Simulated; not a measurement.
# Cu2CaS2, a composed functional: a self-consistent calculation at fixed positions

Program: an electronic-structure code (development build), plane waves with its own PAW datasets. The cell matches entry 4001658 of the Crystallography Open Database, at 0.989 times its volume per atom.

## Input

Lengths are in Å, energies in eV and positions fractional. Keys for the starting density, mixing and convergence are left out.

```yaml
crystal:
  lattice:
    - [1.962389, 3.398958, 0.0]
    - [-1.962389, 3.398958, 0.0]
    - [0.0, 0.0, 6.4978]
  atoms:
    - { symbol: Cu, position: [0.3333, 0.3334, 0.37649], spin: 1.0 }
    - { symbol: Cu, position: [0.6667, 0.6666, 0.62351], spin: 1.0 }
    - { symbol: Ca, position: [0.0, 0.0, 0.0], spin: 0.0 }
    - { symbol: S, position: [0.3333, 0.3334, 0.7463], spin: 0.0 }
    - { symbol: S, position: [0.6667, 0.6666, 0.2537], spin: 0.0 }
kpoints:
  mp_grid: { grid: [3, 3, 2], shift: [0, 0, 0] }
magnetization:
  spin_polarized: true
scf:
  occupations: { method: fermi_dirac }
hamiltonian:
  pseudopotentials: { kind: paw }
  xc: { exchange: pbe, correlation: pbe, exx: { coeff: 0.08 } }
basis:
  ecutwfc: 420
```

## Result

The hybrid ran on the mesh above. Its free energy and density were then corrected to a 5×5×3 mesh, by adding the change that a PBE run showed between the two meshes.

- Free energy: -16876.3993 eV per cell, -3375.2799 eV per atom (its zero depends on the PAW datasets)
- Valence electrons: 60
- k-points at the start of the run: 8
- Spin: collinear, with every site's spin moment under 0.01 μB

Electrons near each atom are the smooth valence density's integral over a sphere (radii in Å: Cu 1.40, Ca 1.40, S 1.32). The spheres may overlap, only waves up to 11 Å⁻¹ are summed, and the values aren't ionic charges.

| Atom | Electrons |
|---|---|
| Cu 1 | 18.64 |
| Cu 2 | 18.64 |
| Ca 3 | 8.50 |
| S 4 | 5.51 |
| S 5 | 5.51 |

Long-wave Fourier components of the smooth valence density, as its integral over the cell times exp(-iG·r), in electrons:

| h k l | d, Å | Re | Im |
|---|---|---|---|
| 0 0 1 | 6.498 | -17.1 | 0.00 |
| 1 0 0 | 3.399 | -12.4 | 0.00 |
| 1 1 0 | 3.399 | -12.4 | 0.00 |
| 0 1 0 | 3.399 | -12.4 | 0.00 |
| 0 0 2 | 3.249 | 0.52 | 0.00 |
| 1 0 1 | 3.012 | 2.95 | 0.00 |
| 1 0 -1 | 3.012 | 29.2 | 0.00 |
| 1 1 1 | 3.012 | 29.2 | 0.00 |
| 1 1 -1 | 3.012 | 2.95 | 0.00 |
| 0 1 1 | 3.012 | 2.96 | 0.00 |
| 0 1 -1 | 3.012 | 29.2 | 0.00 |
| 1 0 2 | 2.349 | 27.9 | 0.00 |
| 1 0 -2 | 2.349 | -16.4 | 0.00 |
| 1 1 2 | 2.349 | -16.4 | 0.00 |

This state isn't known to be the ground state.
